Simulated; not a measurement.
# Tl2Se2Sm2, r2SCAN: a self-consistent calculation at fixed positions

Program: an electronic-structure code (development build), plane waves with its own PAW datasets. The cell is a known structure type with other elements put in, then strained and with its atoms displaced. It was generated, and needn't be a real material.

## Input

Lengths are in Å, energies in eV and positions fractional. Keys for the starting density, mixing and convergence are left out.

```yaml
crystal:
  lattice:
    - [4.386933, -0.043938, -0.087085]
    - [-2.231518, 3.768796, 0.032293]
    - [-0.18365, -2.52906, 10.604573]
  atoms:
    - { symbol: Tl, position: [0.077981, 0.174874, 0.335759] }
    - { symbol: Tl, position: [0.904177, 0.769318, 0.651009] }
    - { symbol: Se, position: [0.333264, 0.624368, 0.892924] }
    - { symbol: Se, position: [0.696901, 0.350445, 0.092647] }
    - { symbol: Sm, position: [0.378082, 0.766263, 0.179917] }
    - { symbol: Sm, position: [0.613062, 0.250871, 0.833331] }
kpoints:
  mp_grid: { grid: [5, 5, 2], shift: [0.0, 0.0, 0.5] }
magnetization:
  spin_polarized: false
scf:
  occupations: { method: fermi_dirac }
  lower_state_search: standard
hamiltonian:
  pseudopotentials: { kind: paw }
  xc: r2scan
basis:
  ecutwfc: 500
```

## Result

- Free energy: -50383.4337 eV per cell, -8397.2389 eV per atom (its zero depends on the PAW datasets)
- Energy extrapolated to zero smearing: -50383.2998 eV per cell
- Valence electrons: 90
- k-points at the start of the run: 25
- Spin: not polarised

Electrons near each atom are the smooth valence density's integral over a sphere (radii in Å: Tl 1.40, Se 1.40, Sm 1.40). The spheres may overlap, only waves up to 11 Å⁻¹ are summed, and the values aren't ionic charges.

| Atom | Electrons |
|---|---|
| Tl 1 | 11.32 |
| Tl 2 | 11.25 |
| Se 3 | 15.43 |
| Se 4 | 15.40 |
| Sm 5 | 13.97 |
| Sm 6 | 14.04 |

Long-wave Fourier components of the smooth valence density, as its integral over the cell times exp(-iG·r), in electrons:

| h k l | d, Å | Re | Im |
|---|---|---|---|
| 0 0 1 | 10.591 | 25.5 | -0.01 |
| 0 0 2 | 5.295 | -13.9 | 1.33 |
| 1 -1 0 | 3.804 | -12.6 | -0.96 |
| 0 1 -1 | 3.723 | -9.36 | 1.58 |
| 1 0 0 | 3.709 | -11.3 | 1.38 |
| 1 -1 1 | 3.686 | -12.7 | 2.82 |
| 1 0 -1 | 3.681 | -16.6 | 3.38 |
| 0 1 0 | 3.641 | -10.2 | -0.51 |
| 0 0 3 | 3.530 | -11.4 | 3.47 |
| 1 -1 -1 | 3.484 | -29.3 | -0.90 |
| 0 1 -2 | 3.397 | -19.5 | -2.03 |
| 1 0 1 | 3.344 | -27.0 | -1.38 |
| 1 0 -2 | 3.284 | -16.7 | 6.67 |
| 1 -1 2 | 3.228 | -18.0 | 2.37 |

This state isn't known to be the ground state.
